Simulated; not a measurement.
# SnSeMg, RPBE: a self-consistent calculation at fixed positions

Program: an electronic-structure code (development build), plane waves with its own PAW datasets. The cell is a known structure type with other elements put in, then strained and with its atoms displaced. It was generated, and needn't be a real material.

## Input

Lengths are in Å, energies in eV and positions fractional. Keys for the starting density, mixing and convergence are left out.

```yaml
crystal:
  lattice:
    - [-0.0057, 3.332456, 3.463185]
    - [3.36963, -0.015748, 3.473233]
    - [3.321134, 3.294008, 0.032748]
  atoms:
    - { symbol: Sn, position: [0.015559, 0.981046, 0.999769] }
    - { symbol: Se, position: [0.204996, 0.265992, 0.207308] }
    - { symbol: Mg, position: [0.489205, 0.473738, 0.566574] }
kpoints:
  mp_grid: { grid: [5, 5, 5], shift: [0.0, 0.5, 0.5] }
magnetization:
  spin_polarized: false
scf:
  occupations: { method: fermi_dirac, width: 0.0235 }
  lower_state_search: "off"
hamiltonian:
  pseudopotentials: { kind: paw }
  xc: rpbe
basis:
  ecutwfc: 420
```

## Result

- Free energy: -13434.2072 eV per cell, -4478.0691 eV per atom (its zero depends on the PAW datasets)
- Energy extrapolated to zero smearing: -13434.2058 eV per cell
- Valence electrons: 40
- k-points at the start of the run: 63
- Spin: not polarised

Electrons near each atom are the smooth valence density's integral over a sphere (radii in Å: Sn 1.40, Se 1.40, Mg 1.40). The spheres may overlap, only waves up to 11 Å⁻¹ are summed, and the values aren't ionic charges.

| Atom | Electrons |
|---|---|
| Sn 1 | 12.21 |
| Se 2 | 15.08 |
| Mg 3 | 8.86 |

Long-wave Fourier components of the smooth valence density, as its integral over the cell times exp(-iG·r), in electrons:

| h k l | d, Å | Re | Im |
|---|---|---|---|
| 0 1 0 | 3.923 | 0.84 | -12.6 |
| 1 0 0 | 3.908 | 5.51 | -13.5 |
| 1 1 1 | 3.897 | -3.27 | 13.0 |
| 0 0 1 | 3.848 | 6.01 | -8.78 |
| 1 1 0 | 3.452 | 4.72 | -0.21 |
| 0 1 1 | 3.348 | 4.44 | -2.75 |
| 1 0 1 | 3.321 | 5.79 | -9.45 |
| 1 2 1 | 2.418 | 21.7 | 4.01 |
| 2 1 1 | 2.401 | 19.7 | 4.96 |
| 1 0 -1 | 2.388 | 21.1 | 2.45 |
| 0 1 -1 | 2.385 | 20.2 | 0.93 |
| 1 -1 0 | 2.377 | 21.0 | 1.43 |
| 1 1 2 | 2.339 | 18.2 | 2.54 |
| 2 2 1 | 2.076 | 4.34 | -6.48 |

This state isn't known to be the ground state.
